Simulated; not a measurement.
# F4Cl4Sn4, a composed functional: a self-consistent calculation at fixed positions

Program: an electronic-structure code (development build), plane waves with its own PAW datasets. The cell is a slab in vacuum. It was generated, and needn't be a real material.

## Input

Lengths are in Å, energies in eV and positions fractional. Keys for the starting density, mixing and convergence are left out.

```yaml
crystal:
  lattice:
    - [4.324718, 0.0, 0.0]
    - [0.022546, 11.696173, 0.0]
    - [0.0, 0.0, 14.710532]
  atoms:
    - { symbol: F, position: [0.236293, 0.280251, 0.318278] }
    - { symbol: F, position: [0.744542, 0.987968, 0.042929] }
    - { symbol: F, position: [0.257892, 0.740385, 0.312606] }
    - { symbol: F, position: [0.735347, 0.464989, 0.031653] }
    - { symbol: Cl, position: [0.268134, 0.7986, 0.091848] }
    - { symbol: Cl, position: [0.778426, 0.24316, 0.166205] }
    - { symbol: Cl, position: [0.246069, 0.485847, 0.186532] }
    - { symbol: Cl, position: [0.736228, 0.930939, 0.267519] }
    - { symbol: Sn, position: [0.260205, 0.007494, 0.101378] }
    - { symbol: Sn, position: [0.733397, 0.359184, 0.299972] }
    - { symbol: Sn, position: [0.228412, 0.383649, 0.049933] }
    - { symbol: Sn, position: [0.749466, 0.718635, 0.255228] }
kpoints:
  mp_grid: { grid: [4, 2, 1], shift: [0.0, 0.0, 0.0] }
magnetization:
  spin_polarized: false
scf:
  occupations: { method: gaussian, width: 0.1978 }
  lower_state_search: "off"
hamiltonian:
  pseudopotentials: { kind: paw }
  xc: { exchange: { b88: 0.39, rpbe: 0.61 }, correlation: pbe }
basis:
  ecutwfc: 420
```

## Result

- Free energy: -31729.5122 eV per cell, -2644.1260 eV per atom (its zero depends on the PAW datasets)
- Energy extrapolated to zero smearing: -31729.5122 eV per cell
- Valence electrons: 112
- k-points at the start of the run: 6
- Spin: not polarised

Electrons near each atom are the smooth valence density's integral over a sphere (radii in Å: F 0.96, Cl 1.28, Sn 1.40). The spheres may overlap, only waves up to 11 Å⁻¹ are summed, and the values aren't ionic charges.

| Atom | Electrons |
|---|---|
| F 1 | 6.65 |
| F 2 | 6.66 |
| F 3 | 6.66 |
| F 4 | 6.65 |
| Cl 5 | 6.21 |
| Cl 6 | 6.25 |
| Cl 7 | 6.28 |
| Cl 8 | 6.20 |
| Sn 9 | 11.95 |
| Sn 10 | 11.98 |
| Sn 11 | 12.01 |
| Sn 12 | 11.93 |

Long-wave Fourier components of the smooth valence density, as the integral over the cell of the density times exp(-iG·r), in electrons:

| h k l | d, Å | Re | Im |
|---|---|---|---|
| 0 0 1 | 14.710 | 38.1 | -77.3 |
| 0 1 0 | 11.696 | -7.31 | -5.52 |
| 0 1 1 | 9.155 | 3.24 | 0.05 |
| 0 1 -1 | 9.155 | 2.97 | -10.6 |
| 0 0 2 | 7.355 | -16.9 | -21.4 |
| 0 1 2 | 6.226 | 3.42 | -18.0 |
| 0 1 -2 | 6.226 | 6.53 | 0.38 |
| 0 2 0 | 5.848 | -1.48 | 31.3 |
| 0 2 1 | 5.434 | 41.3 | 24.7 |
| 0 2 -1 | 5.434 | 5.30 | -0.80 |
| 0 0 3 | 4.904 | 25.1 | -4.15 |
| 0 2 2 | 4.577 | 30.1 | -18.3 |
| 0 2 -2 | 4.577 | 26.5 | 24.5 |
| 0 1 3 | 4.522 | -19.8 | -15.0 |

This state isn't known to be the ground state.
